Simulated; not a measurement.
# CrRb2Te6, a composed functional: a self-consistent calculation at fixed positions

Program: an electronic-structure code (development build), plane waves with its own PAW datasets. The cell is a known structure type with other elements put in, at an estimated volume. It was generated, and needn't be a real material.

## Input

Lengths are in Å, energies in eV and positions fractional. Keys for the starting density, mixing and convergence are left out.

```yaml
crystal:
  lattice:
    - [0.0, 5.222203, 5.222203]
    - [5.222203, 0.0, 5.222203]
    - [5.222203, 5.222203, 0.0]
  atoms:
    - { symbol: Cr, position: [0.0, 0.0, 0.0] }
    - { symbol: Rb, position: [0.25, 0.25, 0.25] }
    - { symbol: Rb, position: [0.75, 0.75, 0.75] }
    - { symbol: Te, position: [0.798, 0.202, 0.202] }
    - { symbol: Te, position: [0.202, 0.798, 0.202] }
    - { symbol: Te, position: [0.202, 0.798, 0.798] }
    - { symbol: Te, position: [0.798, 0.202, 0.798] }
    - { symbol: Te, position: [0.202, 0.202, 0.798] }
    - { symbol: Te, position: [0.798, 0.798, 0.202] }
kpoints:
  mp_grid: { grid: [2, 2, 2], shift: [0, 0, 0] }
magnetization:
  spin_polarized: false
scf:
  occupations: { method: fermi_dirac, width: 0.1173 }
hamiltonian:
  pseudopotentials: { kind: paw }
  xc: { preset: r2scan0, exx: 0.184 }
basis:
  ecutwfc: 500
```

## Result

The hybrid ran on the mesh above. Its free energy and density were then corrected to a 3×3×3 mesh, by adding the change that an r2SCAN run showed between the two meshes.

- Free energy: -51892.4792 eV per cell, -5765.8310 eV per atom (its zero depends on the PAW datasets)
- Valence electrons: 128
- k-points at the start of the run: 3
- Spin: not polarised

Electrons near each atom are the smooth valence density's integral over a sphere (radii in Å: Cr 1.40, Rb 1.40, Te 1.40). The spheres may overlap, only waves up to 11 Å⁻¹ are summed, and the values aren't ionic charges.

| Atom | Electrons |
|---|---|
| Cr 1 | 16.91 |
| Rb 2 | 7.47 |
| Rb 3 | 7.47 |
| Te 4 | 14.43 |
| Te 5 | 14.43 |
| Te 6 | 14.43 |
| Te 7 | 14.43 |
| Te 8 | 14.43 |
| Te 9 | 14.43 |

Long-wave Fourier components of the smooth valence density, as its integral over the cell times exp(-iG·r), in electrons:

| h k l | d, Å | Re | Im |
|---|---|---|---|
| 0 0 1 | 6.030 | 37.0 | 0.00 |
| 0 1 0 | 6.030 | 37.0 | 0.00 |
| 1 0 0 | 6.030 | 37.0 | 0.00 |
| 1 1 1 | 6.030 | 37.0 | 0.00 |
| 0 1 1 | 5.222 | 29.8 | 0.00 |
| 1 0 1 | 5.222 | 29.8 | 0.00 |
| 1 1 0 | 5.222 | 29.8 | 0.00 |
| 0 1 -1 | 3.693 | 7.03 | 0.00 |
| 1 0 -1 | 3.693 | 7.03 | 0.00 |
| 1 1 2 | 3.693 | 7.03 | 0.00 |
| 1 2 1 | 3.693 | 7.03 | 0.00 |
| 1 -1 0 | 3.693 | 7.03 | 0.00 |
| 2 1 1 | 3.693 | 7.03 | 0.00 |
| 0 1 2 | 3.149 | 6.35 | 0.00 |

This state isn't known to be the ground state.
